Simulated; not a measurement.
# Th2Au4In2, PBEsol: a self-consistent calculation at fixed positions

Program: an electronic-structure code (development build), plane waves with its own PAW datasets. The cell is strained, with displaced atoms. It was generated, and needn't be a real material.

## Input

Lengths are in Å, energies in eV and positions fractional. Keys for the starting density, mixing and convergence are left out.

```yaml
crystal:
  lattice:
    - [-3.462719, 7.023033, 3.233781]
    - [3.562252, -0.093194, 3.519703]
    - [3.483501, 3.52913, -0.014443]
  atoms:
    - { symbol: Th, position: [0.215875, 0.785495, 0.492595] }
    - { symbol: Th, position: [0.708761, 0.223081, 0.482797] }
    - { symbol: Au, position: [0.104265, 0.425621, 0.267824] }
    - { symbol: Au, position: [0.628349, 0.876034, 0.255111] }
    - { symbol: Au, position: [0.358223, 0.05114, 0.821268] }
    - { symbol: Au, position: [0.88768, 0.653151, 0.693894] }
    - { symbol: In, position: [0.997396, 0.042244, 0.977863] }
    - { symbol: In, position: [0.486772, 0.535291, 0.020541] }
kpoints:
  mp_grid: { grid: [3, 4, 5], shift: [0.0, 0.5, 0.5] }
magnetization:
  spin_polarized: false
scf:
  occupations: { method: fermi_dirac }
  lower_state_search: "off"
hamiltonian:
  pseudopotentials: { kind: paw }
  xc: pbesol
basis:
  ecutwfc: 420
```

## Result

- Free energy: -89194.4878 eV per cell, -11149.3110 eV per atom (its zero depends on the PAW datasets)
- Energy extrapolated to zero smearing: -89194.4229 eV per cell
- Valence electrons: 126
- k-points at the start of the run: 30
- Spin: not polarised

Electrons near each atom are the smooth valence density's integral over a sphere (radii in Å: Th 1.40, Au 1.40, In 1.40). The spheres may overlap, only waves up to 11 Å⁻¹ are summed, and the values aren't ionic charges.

| Atom | Electrons |
|---|---|
| Th 1 | 8.77 |
| Th 2 | 8.68 |
| Au 3 | 18.01 |
| Au 4 | 18.04 |
| Au 5 | 18.12 |
| Au 6 | 18.05 |
| In 7 | 11.57 |
| In 8 | 11.58 |

Long-wave Fourier components of the smooth valence density, as its integral over the cell times exp(-iG·r), in electrons:

| h k l | d, Å | Re | Im |
|---|---|---|---|
| 1 0 0 | 7.878 | 3.71 | -1.18 |
| 1 0 1 | 4.286 | -5.28 | -4.69 |
| 0 1 0 | 4.274 | 5.41 | 10.7 |
| 0 1 1 | 4.234 | 4.22 | 3.42 |
| 1 -1 0 | 4.161 | -3.74 | 1.77 |
| 0 0 1 | 4.037 | 5.47 | -3.10 |
| 1 1 1 | 4.017 | 15.2 | -7.40 |
| 2 0 0 | 3.939 | 10.1 | -3.69 |
| 2 0 1 | 3.541 | -26.7 | 6.87 |
| 1 -1 -1 | 3.496 | -24.4 | 1.52 |
| 1 1 0 | 3.451 | -23.7 | -2.08 |
| 2 -1 0 | 3.279 | -4.95 | 4.52 |
| 2 1 1 | 3.156 | 1.08 | -1.03 |
| 1 0 -1 | 3.155 | -9.85 | -9.56 |

This state isn't known to be the ground state.
